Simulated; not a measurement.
# CsF6Ag, r2SCAN0: a self-consistent calculation at fixed positions

Program: an electronic-structure code (development build), plane waves with its own PAW datasets. The cell is a known structure type with other elements put in, at an estimated volume. It was generated, and needn't be a real material.

## Input

Lengths are in Å, energies in eV and positions fractional. Keys for the starting density, mixing and convergence are left out.

```yaml
crystal:
  lattice:
    - [3.80596, 2.197369, 2.647374]
    - [-3.80596, 2.197369, 2.647374]
    - [0.0, -4.394747, 2.647374]
  atoms:
    - { symbol: Cs, position: [0.5, 0.5, 0.5] }
    - { symbol: F, position: [0.716, 0.789, 0.103] }
    - { symbol: F, position: [0.103, 0.716, 0.789] }
    - { symbol: F, position: [0.789, 0.103, 0.716] }
    - { symbol: F, position: [0.284, 0.211, 0.897] }
    - { symbol: F, position: [0.897, 0.284, 0.211] }
    - { symbol: F, position: [0.211, 0.897, 0.284] }
    - { symbol: Ag, position: [0.0, 0.0, 0.0] }
kpoints:
  mp_grid: { grid: [2, 2, 2], shift: [0, 0, 0] }
magnetization:
  spin_polarized: false
scf:
  occupations: { method: fermi_dirac, width: 0.0445 }
hamiltonian:
  pseudopotentials: { kind: paw }
  xc: r2scan0
basis:
  ecutwfc: 500
```

## Result

The hybrid ran on the mesh above. Its free energy and density were then corrected to a 4×4×4 mesh, by adding the change that an r2SCAN run showed between the two meshes.

- Free energy: -18138.5494 eV per cell, -2267.3187 eV per atom (its zero depends on the PAW datasets)
- Valence electrons: 70
- k-points at the start of the run: 4
- Spin: not polarised

Electrons near each atom are the smooth valence density's integral over a sphere (radii in Å: Cs 1.40, F 0.96, Ag 1.40). The spheres may overlap, only waves up to 11 Å⁻¹ are summed, and the values aren't ionic charges.

| Atom | Electrons |
|---|---|
| Cs 1 | 6.69 |
| F 2 | 6.69 |
| F 3 | 6.69 |
| F 4 | 6.69 |
| F 5 | 6.69 |
| F 6 | 6.69 |
| F 7 | 6.69 |
| Ag 8 | 19.30 |

Long-wave Fourier components of the smooth valence density, as its integral over the cell times exp(-iG·r), in electrons:

| h k l | d, Å | Re | Im |
|---|---|---|---|
| 0 1 0 | 5.072 | 20.6 | 0.00 |
| 0 0 1 | 5.072 | 20.6 | 0.00 |
| 1 0 0 | 5.072 | 20.6 | 0.00 |
| 0 1 -1 | 3.806 | 15.3 | 0.00 |
| 1 0 -1 | 3.806 | 15.3 | 0.00 |
| 1 -1 0 | 3.806 | 15.3 | 0.00 |
| 0 1 1 | 3.402 | 19.2 | 0.00 |
| 1 1 0 | 3.402 | 19.2 | 0.00 |
| 1 0 1 | 3.402 | 19.2 | 0.00 |
| 1 1 -1 | 3.044 | 15.8 | 0.00 |
| 1 -1 1 | 3.044 | 15.8 | 0.00 |
| 1 -1 -1 | 3.044 | 15.8 | 0.00 |
| 1 1 1 | 2.647 | -14.7 | 0.00 |
| 0 2 0 | 2.536 | -2.32 | 0.00 |

This state isn't known to be the ground state.
